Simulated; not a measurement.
# KAg2PS4, a composed functional: a self-consistent calculation at fixed positions

Program: an electronic-structure code (development build), plane waves with its own PAW datasets. The cell is strained, with displaced atoms. It was generated, and needn't be a real material.

## Input

Lengths are in Å, energies in eV and positions fractional. Keys for the starting density, mixing and convergence are left out.

```yaml
crystal:
  lattice:
    - [-3.323931, 3.332781, 4.093369]
    - [3.308001, -3.323481, 4.07284]
    - [3.312175, 3.311725, -4.085802]
  atoms:
    - { symbol: K, position: [0.513485, 0.47798, 0.001143] }
    - { symbol: Ag, position: [0.746227, 0.269464, 0.478275] }
    - { symbol: Ag, position: [0.267397, 0.734378, 0.533168] }
    - { symbol: P, position: [0.958531, 0.974291, 0.017819] }
    - { symbol: S, position: [0.291424, 0.323763, 0.356307] }
    - { symbol: S, position: [0.67864, 0.025669, 0.021983] }
    - { symbol: S, position: [0.97332, 0.901483, 0.607447] }
    - { symbol: S, position: [0.022865, 0.642842, 0.947793] }
kpoints:
  mp_grid: { grid: [4, 4, 4], shift: [0.5, 0.0, 0.5] }
magnetization:
  spin_polarized: false
scf:
  occupations: { method: fermi_dirac, width: 0.0638 }
  lower_state_search: "off"
hamiltonian:
  pseudopotentials: { kind: paw }
  xc: { exchange: r2scan, correlation: pbesol }
basis:
  ecutwfc: 500
```

## Result

- Free energy: -21169.4760 eV per cell, -2646.1845 eV per atom (its zero depends on the PAW datasets)
- Energy extrapolated to zero smearing: -21169.4760 eV per cell
- Valence electrons: 76
- k-points at the start of the run: 32
- Spin: not polarised

Electrons near each atom are the smooth valence density's integral over a sphere (radii in Å: K 1.40, Ag 1.40, P 1.39, S 1.32). The spheres may overlap, only waves up to 11 Å⁻¹ are summed, and the values aren't ionic charges.

| Atom | Electrons |
|---|---|
| K 1 | 7.85 |
| Ag 2 | 18.09 |
| Ag 3 | 18.17 |
| P 4 | 5.52 |
| S 5 | 5.52 |
| S 6 | 5.88 |
| S 7 | 5.34 |
| S 8 | 5.55 |

Long-wave Fourier components of the smooth valence density, as the integral over the cell of the density times exp(-iG·r), in electrons:

| h k l | d, Å | Re | Im |
|---|---|---|---|
| 1 0 0 | 5.160 | 0.06 | 1.32 |
| 1 0 -1 | 5.152 | -4.72 | 1.82 |
| 0 1 -1 | 5.148 | 11.5 | 0.75 |
| 0 1 0 | 5.133 | -3.96 | 1.04 |
| 1 -1 0 | 4.698 | -18.9 | -0.71 |
| 0 0 1 | 4.681 | -19.1 | 0.85 |
| 1 1 -1 | 4.083 | -23.7 | 1.76 |
| 1 -1 1 | 3.322 | 27.1 | -2.88 |
| 1 -1 -1 | 3.310 | 24.0 | 1.62 |
| 2 0 -1 | 3.088 | 32.0 | -10.1 |
| 1 1 -2 | 3.079 | 29.9 | 10.8 |
| 1 1 0 | 3.075 | 30.0 | 8.32 |
| 0 2 -1 | 3.075 | 31.7 | -5.65 |
| 2 -1 0 | 2.797 | 1.48 | -4.79 |

This state isn't known to be the ground state.
